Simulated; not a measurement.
# Co2Cu4O6, a composed functional: a self-consistent calculation at fixed positions

Program: an electronic-structure code (development build), plane waves with its own PAW datasets. The cell matches entry 2002500 of the Crystallography Open Database, at 0.976 times its volume per atom.

## Input

Lengths are in Å, energies in eV and positions fractional. Keys for the starting density, mixing and convergence are left out.

```yaml
crystal:
  lattice:
    - [9.332959, 0.0, 0.0]
    - [0.0, 3.948144, 0.0]
    - [0.0, 0.0, 3.172323]
  atoms:
    - { symbol: Co, position: [0.25, 0.25, 0.3432] }
    - { symbol: Co, position: [0.75, 0.75, 0.6568] }
    - { symbol: Cu, position: [0.0843, 0.75, 0.8067] }
    - { symbol: Cu, position: [0.4157, 0.75, 0.8067] }
    - { symbol: Cu, position: [0.5843, 0.25, 0.1933] }
    - { symbol: Cu, position: [0.9157, 0.25, 0.1933] }
    - { symbol: O, position: [0.25, 0.75, 0.437] }
    - { symbol: O, position: [0.75, 0.25, 0.563] }
    - { symbol: O, position: [0.09, 0.25, 0.866] }
    - { symbol: O, position: [0.41, 0.25, 0.866] }
    - { symbol: O, position: [0.59, 0.75, 0.134] }
    - { symbol: O, position: [0.91, 0.75, 0.134] }
kpoints:
  mp_grid: { grid: [2, 5, 6], shift: [0.5, 0.0, 0.0] }
magnetization:
  spin_polarized: false
scf:
  occupations: { method: fermi_dirac }
  lower_state_search: "off"
hamiltonian:
  pseudopotentials: { kind: paw }
  xc: { exchange: b88, correlation: lda }
basis:
  ecutwfc: 420
```

## Result

- Free energy: -40438.9300 eV per cell, -3369.9108 eV per atom (its zero depends on the PAW datasets)
- Energy extrapolated to zero smearing: -40438.7922 eV per cell
- Valence electrons: 146
- k-points at the start of the run: 12
- Spin: not polarised

Electrons near each atom are the smooth valence density's integral over a sphere (radii in Å: Co 1.39, Cu 1.40, O 0.95). The spheres may overlap, only waves up to 11 Å⁻¹ are summed, and the values aren't ionic charges.

| Atom | Electrons |
|---|---|
| Co 1 | 16.66 |
| Co 2 | 16.66 |
| Cu 3 | 19.07 |
| Cu 4 | 19.07 |
| Cu 5 | 19.07 |
| Cu 6 | 19.07 |
| O 7 | 5.73 |
| O 8 | 5.73 |
| O 9 | 5.70 |
| O 10 | 5.70 |
| O 11 | 5.70 |
| O 12 | 5.70 |

Long-wave Fourier components of the smooth valence density, as its integral over the cell times exp(-iG·r), in electrons:

| h k l | d, Å | Re | Im |
|---|---|---|---|
| 2 0 0 | 4.667 | 1.75 | 0.00 |
| 1 1 0 | 3.636 | 3.70 | 0.00 |
| 1 -1 0 | 3.636 | -3.70 | 0.00 |
| 0 0 1 | 3.172 | 10.3 | 0.00 |
| 1 0 1 | 3.004 | 10.3 | 0.00 |
| 1 0 -1 | 3.004 | -10.3 | 0.00 |
| 2 0 1 | 2.623 | 34.1 | 0.00 |
| 2 0 -1 | 2.623 | 34.1 | 0.00 |
| 0 1 1 | 2.473 | -53.8 | 0.00 |
| 0 1 -1 | 2.473 | 53.8 | 0.00 |
| 3 1 0 | 2.444 | 52.0 | 0.00 |
| 3 -1 0 | 2.444 | -52.0 | 0.00 |
| 1 1 1 | 2.390 | 9.09 | 0.00 |
| 1 1 -1 | 2.390 | 9.09 | 0.00 |

This state isn't known to be the ground state.
